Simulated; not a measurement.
# ErGeAs4Li2, PBE +U: a self-consistent calculation at fixed positions

Program: an electronic-structure code (development build), plane waves with its own PAW datasets. The cell is a known structure type with other elements put in, at an estimated volume. It was generated, and needn't be a real material.

## Input

Lengths are in Å, energies in eV and positions fractional. Keys for the starting density, mixing and convergence are left out.

```yaml
crystal:
  lattice:
    - [-3.20566772, 3.20566772, 3.7695871]
    - [3.20566772, -3.20566772, 3.7695871]
    - [3.20566772, 3.20566772, -3.7695871]
  atoms:
    - { symbol: Er, position: [0.0, 0.0, 0.0] }
    - { symbol: Ge, position: [0.5, 0.5, 0.0] }
    - { symbol: As, position: [0.46722, 0.46722, 0.60724] }
    - { symbol: As, position: [0.53278, 0.14002, 0.0] }
    - { symbol: As, position: [0.85998, 0.85998, 0.39276] }
    - { symbol: As, position: [0.14002, 0.53278, 0.0] }
    - { symbol: Li, position: [0.75, 0.25, 0.5] }
    - { symbol: Li, position: [0.25, 0.75, 0.5] }
kpoints:
  mp_grid: { grid: [4, 4, 4], shift: [0.0, 0.0, 0.0] }
magnetization:
  spin_polarized: true
scf:
  occupations: { method: gaussian, width: 0.0195 }
hamiltonian:
  pseudopotentials: { kind: paw }
  xc: pbe
  hubbard:
    projectors: all-electron-ortho-atomic
    sites: [{ species: Er, l: f, u_eff: 2.81 }]
basis:
  ecutwfc: 420
```

## Result

- Free energy: -36216.3317 eV per cell, -4527.0415 eV per atom (its zero depends on the PAW datasets)
- Energy extrapolated to zero smearing: -36216.3312 eV per cell
- Valence electrons: 102
- k-points at the start of the run: 36 (the crystal's symmetry wasn't imposed)
- Spin: collinear
- Total spin moment of the cell: about 2.8 μB

Electrons near each atom are the smooth valence density's integral over a sphere (radii in Å: Er 1.40, Ge 1.40, As 1.40, Li 1.40). The spheres may overlap, only waves up to 11 Å⁻¹ are summed, and the values aren't ionic charges. The spin moments are the program's own, from other spheres that don't overlap.

| Atom | Electrons | Spin moment, μB |
|---|---|---|
| Er 1 | 19.76 | 2.80 |
| Ge 2 | 14.04 | 0.00 |
| As 3 | 14.27 | 0.00 |
| As 4 | 14.27 | 0.00 |
| As 5 | 14.27 | -0.01 |
| As 6 | 14.27 | 0.00 |
| Li 7 | 3.15 | 0.00 |
| Li 8 | 3.15 | 0.00 |

Eigenvalues of the Hubbard occupation matrices (spin up; spin down):

- Er 1 4f: 1.00 1.00 1.00 1.00 1.00 1.00 1.00; 0.02 0.03 0.19 1.00 1.00 1.00 1.00

Long-wave Fourier components of the smooth valence density, as its integral over the cell times exp(-iG·r), in electrons:

| h k l | d, Å | Re | Im |
|---|---|---|---|
| 0 1 0 | 4.884 | -2.35 | 0.01 |
| 0 1 -1 | 4.884 | -2.35 | 0.00 |
| 1 0 0 | 4.884 | -2.35 | 0.01 |
| 1 0 -1 | 4.884 | -2.35 | 0.00 |
| 1 -1 0 | 4.534 | 30.0 | 0.00 |
| 0 0 1 | 4.534 | 30.0 | 0.00 |
| 1 1 -1 | 3.770 | 1.47 | 0.01 |
| 1 -1 -1 | 3.206 | -4.04 | 0.00 |
| 1 -1 1 | 3.206 | -4.04 | 0.00 |
| 0 2 -1 | 2.898 | 25.2 | -31.1 |
| 1 1 0 | 2.898 | 25.2 | 31.1 |
| 1 1 -2 | 2.898 | 25.2 | 31.1 |
| 2 0 -1 | 2.898 | 25.2 | -31.1 |
| 0 1 1 | 2.680 | 9.18 | -18.8 |

This state isn't known to be the ground state. An open f shell has many self-consistent states, and a run often ends in a higher one.
